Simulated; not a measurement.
# Ba2FeMoO6, PBE: a self-consistent calculation at fixed positions

Program: an electronic-structure code (development build), plane waves with its own PAW datasets. The cell is disordered. It was generated, and needn't be a real material.

## Input

Lengths are in Å, energies in eV and positions fractional. Keys for the starting density, mixing and convergence are left out.

```yaml
crystal:
  lattice:
    - [4.643314, -0.760336, -0.122621]
    - [1.242217, 5.000672, 0.095313]
    - [-0.521908, -1.193792, 6.037721]
  atoms:
    - { symbol: Ba, position: [0.129302, 0.691627, 0.195787] }
    - { symbol: Ba, position: [0.609101, 0.172405, 0.187019] }
    - { symbol: Fe, position: [0.376943, 0.809536, 0.695066] }
    - { symbol: Mo, position: [0.510449, 0.300123, 0.70851] }
    - { symbol: O, position: [0.649602, 0.665286, 0.373508] }
    - { symbol: O, position: [0.136238, 0.099195, 0.518094] }
    - { symbol: O, position: [0.716234, 0.662452, 0.887012] }
    - { symbol: O, position: [0.9352, 0.21687, 0.875741] }
    - { symbol: O, position: [0.015529, 0.502901, 0.782733] }
    - { symbol: O, position: [0.129799, 0.460364, 0.52995] }
kpoints:
  mp_grid: { grid: [4, 4, 3], shift: [0.5, 0.0, 0.5] }
magnetization:
  spin_polarized: false
scf:
  occupations: { method: fermi_dirac }
  lower_state_search: "off"
hamiltonian:
  pseudopotentials: { kind: paw }
  xc: pbe
basis:
  ecutwfc: 420
```

## Result

- Free energy: -24727.5645 eV per cell, -2472.7564 eV per atom (its zero depends on the PAW datasets)
- Energy extrapolated to zero smearing: -24727.3969 eV per cell
- Valence electrons: 86
- k-points at the start of the run: 24
- Spin: not polarised

Electrons near each atom are the smooth valence density's integral over a sphere (radii in Å: Ba 1.40, Fe 1.40, Mo 1.40, O 0.95). The spheres may overlap, only waves up to 11 Å⁻¹ are summed, and the values aren't ionic charges.

| Atom | Electrons |
|---|---|
| Ba 1 | 7.52 |
| Ba 2 | 7.48 |
| Fe 3 | 15.41 |
| Mo 4 | 12.44 |
| O 5 | 5.52 |
| O 6 | 5.51 |
| O 7 | 5.56 |
| O 8 | 5.50 |
| O 9 | 5.47 |
| O 10 | 5.51 |

Long-wave Fourier components of the smooth valence density, as its integral over the cell times exp(-iG·r), in electrons:

| h k l | d, Å | Re | Im |
|---|---|---|---|
| 0 0 1 | 6.052 | -8.37 | 21.9 |
| 0 1 0 | 5.048 | -8.13 | 2.68 |
| 1 0 0 | 4.682 | -8.15 | -6.01 |
| 0 1 -1 | 4.286 | -2.84 | 2.14 |
| 1 0 -1 | 3.823 | -3.19 | 19.2 |
| 1 0 1 | 3.594 | 11.1 | 5.33 |
| 0 1 1 | 3.566 | 1.52 | -3.96 |
| 1 1 0 | 3.554 | 0.06 | -8.12 |
| 1 1 -1 | 3.336 | -9.48 | 3.82 |
| 1 -1 0 | 3.323 | -10.3 | 0.43 |
| 0 0 2 | 3.026 | -15.3 | -2.99 |
| 1 -1 1 | 3.012 | -5.48 | -8.64 |
| 1 1 1 | 2.851 | 10.9 | 5.21 |
| 0 1 -2 | 2.837 | 2.56 | 0.72 |

This state isn't known to be the ground state.
